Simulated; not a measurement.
# P4Se4Hg6, r2SCAN: a self-consistent calculation at fixed positions

Program: an electronic-structure code (development build), plane waves with its own PAW datasets. The cell is a known structure type with other elements put in, at an estimated volume. It was generated, and needn't be a real material.

## Input

Lengths are in Å, energies in eV and positions fractional. Keys for the starting density, mixing and convergence are left out.

```yaml
crystal:
  lattice:
    - [-4.328917, 4.328917, 4.328917]
    - [4.328917, -4.328917, 4.328917]
    - [4.328917, 4.328917, -4.328917]
  atoms:
    - { symbol: P, position: [0.08, 0.08, 0.08] }
    - { symbol: P, position: [0.5, 0.0, 0.42] }
    - { symbol: P, position: [0.42, 0.5, 0.0] }
    - { symbol: P, position: [0.0, 0.42, 0.5] }
    - { symbol: Se, position: [0.576, 0.576, 0.576] }
    - { symbol: Se, position: [0.5, 0.0, 0.924] }
    - { symbol: Se, position: [0.924, 0.5, 0.0] }
    - { symbol: Se, position: [0.0, 0.924, 0.5] }
    - { symbol: Hg, position: [0.25, 0.578, 0.328] }
    - { symbol: Hg, position: [0.75, 0.922, 0.172] }
    - { symbol: Hg, position: [0.328, 0.25, 0.578] }
    - { symbol: Hg, position: [0.172, 0.75, 0.922] }
    - { symbol: Hg, position: [0.578, 0.328, 0.25] }
    - { symbol: Hg, position: [0.922, 0.172, 0.75] }
kpoints:
  mp_grid: { grid: [3, 3, 3], shift: [0.5, 0.5, 0.5] }
magnetization:
  spin_polarized: false
scf:
  occupations: { method: fermi_dirac, width: 0.0131 }
  lower_state_search: "off"
hamiltonian:
  pseudopotentials: { kind: paw }
  xc: r2scan
basis:
  ecutwfc: 500
```

## Result

- Free energy: -107908.4311 eV per cell, -7707.7451 eV per atom (its zero depends on the PAW datasets)
- Energy extrapolated to zero smearing: -107908.4237 eV per cell
- Valence electrons: 204
- k-points at the start of the run: 4
- Spin: not polarised

Electrons near each atom are the smooth valence density's integral over a sphere (radii in Å: P 1.39, Se 1.40, Hg 1.40). The spheres may overlap, only waves up to 11 Å⁻¹ are summed, and the values aren't ionic charges.

| Atom | Electrons |
|---|---|
| P 1 | 4.12 |
| P 2 | 4.12 |
| P 3 | 4.12 |
| P 4 | 4.12 |
| Se 5 | 15.03 |
| Se 6 | 15.03 |
| Se 7 | 15.03 |
| Se 8 | 15.03 |
| Hg 9 | 18.64 |
| Hg 10 | 18.64 |
| Hg 11 | 18.64 |
| Hg 12 | 18.64 |
| Hg 13 | 18.64 |
| Hg 14 | 18.64 |

Long-wave Fourier components of the smooth valence density, as its integral over the cell times exp(-iG·r), in electrons:

| h k l | d, Å | Re | Im |
|---|---|---|---|
| 0 0 1 | 6.122 | 0.00 | -5.03 |
| 0 1 0 | 6.122 | 0.00 | -5.03 |
| 0 1 -1 | 6.122 | 0.00 | 5.03 |
| 1 0 0 | 6.122 | 0.00 | -5.03 |
| 1 0 -1 | 6.122 | 0.00 | -5.03 |
| 1 -1 0 | 6.122 | 0.00 | 5.03 |
| 1 1 -1 | 4.329 | -53.0 | 0.00 |
| 1 -1 1 | 4.329 | -53.0 | 0.00 |
| 1 -1 -1 | 4.329 | -53.0 | 0.00 |
| 0 1 1 | 3.534 | 17.2 | 26.3 |
| 0 1 -2 | 3.534 | 17.2 | 26.3 |
| 0 2 -1 | 3.534 | -17.2 | 26.3 |
| 1 0 1 | 3.534 | 17.2 | 26.3 |
| 1 0 -2 | 3.534 | -17.2 | -26.3 |

This state isn't known to be the ground state.
